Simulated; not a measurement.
# I2Ag2La2, a composed functional: a self-consistent calculation at fixed positions

Program: an electronic-structure code (development build), plane waves with its own PAW datasets. The cell is a known structure type with other elements put in, then strained and with its atoms displaced. It was generated, and needn't be a real material.

## Input

Lengths are in Å, energies in eV and positions fractional. Keys for the starting density, mixing and convergence are left out.

```yaml
crystal:
  lattice:
    - [2.58524, 4.374326, -0.037612]
    - [-2.692466, 4.436233, -0.032885]
    - [-0.008189, -0.070506, 9.033938]
  atoms:
    - { symbol: I, position: [0.338718, 0.374903, 0.47238] }
    - { symbol: I, position: [0.701139, 0.63529, 0.949026] }
    - { symbol: Ag, position: [0.360262, 0.333473, 0.992915] }
    - { symbol: Ag, position: [0.652616, 0.644464, 0.494554] }
    - { symbol: La, position: [0.002282, 0.988729, 0.245559] }
    - { symbol: La, position: [0.007336, 0.985914, 0.770617] }
kpoints:
  mp_grid: { grid: [4, 4, 2], shift: [0.0, 0.0, 0.0] }
magnetization:
  spin_polarized: false
scf:
  occupations: { method: fermi_dirac, width: 0.0165 }
  lower_state_search: "off"
hamiltonian:
  pseudopotentials: { kind: paw }
  xc: { exchange: { b88: 0.64, pbe: 0.36 }, correlation: lyp }
basis:
  ecutwfc: 420
```

## Result

- Free energy: -42765.1891 eV per cell, -7127.5315 eV per atom (its zero depends on the PAW datasets)
- Energy extrapolated to zero smearing: -42765.1834 eV per cell
- Valence electrons: 94
- k-points at the start of the run: 20
- Spin: not polarised

Electrons near each atom are the smooth valence density's integral over a sphere (radii in Å: I 1.40, Ag 1.40, La 1.40). The spheres may overlap, only waves up to 11 Å⁻¹ are summed, and the values aren't ionic charges.

| Atom | Electrons |
|---|---|
| I 1 | 15.13 |
| I 2 | 15.12 |
| Ag 3 | 18.04 |
| Ag 4 | 18.07 |
| La 5 | 8.10 |
| La 6 | 8.14 |

Long-wave Fourier components of the smooth valence density, as its integral over the cell times exp(-iG·r), in electrons:

| h k l | d, Å | Re | Im |
|---|---|---|---|
| 0 0 1 | 9.033 | 0.95 | 2.36 |
| 0 1 0 | 4.575 | -22.4 | 0.42 |
| 0 0 2 | 4.516 | 41.4 | 16.2 |
| 1 0 0 | 4.479 | -16.9 | 1.75 |
| 1 1 0 | 4.404 | -6.85 | 1.95 |
| 0 1 -1 | 4.092 | 7.20 | -6.16 |
| 0 1 1 | 4.071 | -0.07 | -8.39 |
| 1 0 -1 | 4.029 | 7.34 | -2.04 |
| 1 0 1 | 3.998 | -1.57 | -2.43 |
| 1 1 -1 | 3.983 | -7.56 | 8.08 |
| 1 1 1 | 3.934 | 1.22 | 4.78 |
| 0 1 -2 | 3.224 | -34.2 | 4.65 |
| 0 1 2 | 3.204 | -38.1 | -9.38 |
| 1 0 -2 | 3.196 | -29.6 | 4.72 |

This state isn't known to be the ground state.
